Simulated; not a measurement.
# Pb2Ag2Br2S2, HSE06: a self-consistent calculation at fixed positions

Program: an electronic-structure code (development build), plane waves with its own PAW datasets. The cell is a known structure type with other elements put in, at an estimated volume. It was generated, and needn't be a real material.

## Input

Lengths are in Å, energies in eV and positions fractional. Keys for the starting density, mixing and convergence are left out.

```yaml
crystal:
  lattice:
    - [4.137378, 0.0, 0.0]
    - [0.0, 4.137378, 0.0]
    - [0.0, 0.0, 11.504841]
  atoms:
    - { symbol: Pb, position: [0.25, 0.25, 0.8912] }
    - { symbol: Pb, position: [0.75, 0.75, 0.1088] }
    - { symbol: Ag, position: [0.25, 0.25, 0.3447] }
    - { symbol: Ag, position: [0.75, 0.75, 0.6553] }
    - { symbol: Br, position: [0.25, 0.25, 0.596] }
    - { symbol: Br, position: [0.75, 0.75, 0.404] }
    - { symbol: S, position: [0.75, 0.25, 0.0] }
    - { symbol: S, position: [0.25, 0.75, 0.0] }
kpoints:
  mp_grid: { grid: [3, 3, 1], shift: [0, 0, 0] }
magnetization:
  spin_polarized: false
scf:
  occupations: { method: fermi_dirac, width: 0.0509 }
hamiltonian:
  pseudopotentials: { kind: paw }
  xc: hse06
basis:
  ecutwfc: 420
```

## Result

The hybrid ran on the mesh above. Its free energy and density were then corrected to a 4×4×2 mesh, by adding the change that a PBE run showed between the two meshes.

- Free energy: -46380.0343 eV per cell, -5797.5043 eV per atom (its zero depends on the PAW datasets)
- Valence electrons: 92
- k-points at the start of the run: 3
- Spin: not polarised

Electrons near each atom are the smooth valence density's integral over a sphere (radii in Å: Pb 1.40, Ag 1.40, Br 1.40, S 1.32). The spheres may overlap, only waves up to 11 Å⁻¹ are summed, and the values aren't ionic charges.

| Atom | Electrons |
|---|---|
| Pb 1 | 12.40 |
| Pb 2 | 12.40 |
| Ag 3 | 17.78 |
| Ag 4 | 17.78 |
| Br 5 | 6.06 |
| Br 6 | 6.06 |
| S 7 | 5.88 |
| S 8 | 5.88 |

Long-wave Fourier components of the smooth valence density, as its integral over the cell times exp(-iG·r), in electrons:

| h k l | d, Å | Re | Im |
|---|---|---|---|
| 0 0 1 | 11.505 | 0.44 | 0.00 |
| 0 0 2 | 5.752 | 5.90 | 0.00 |
| 0 1 1 | 3.893 | -7.60 | 0.00 |
| 0 1 -1 | 3.893 | 7.60 | 0.00 |
| 1 0 1 | 3.893 | -7.60 | 0.00 |
| 1 0 -1 | 3.893 | 7.60 | 0.00 |
| 0 0 3 | 3.835 | 29.3 | 0.00 |
| 0 1 2 | 3.359 | 35.3 | 0.00 |
| 0 1 -2 | 3.359 | -35.3 | 0.00 |
| 1 0 2 | 3.359 | 35.3 | 0.00 |
| 1 0 -2 | 3.359 | -35.3 | 0.00 |
| 1 1 0 | 2.926 | -39.8 | 0.00 |
| 1 -1 0 | 2.926 | 39.8 | 0.00 |
| 0 0 4 | 2.876 | -29.9 | 0.00 |

This state isn't known to be the ground state.
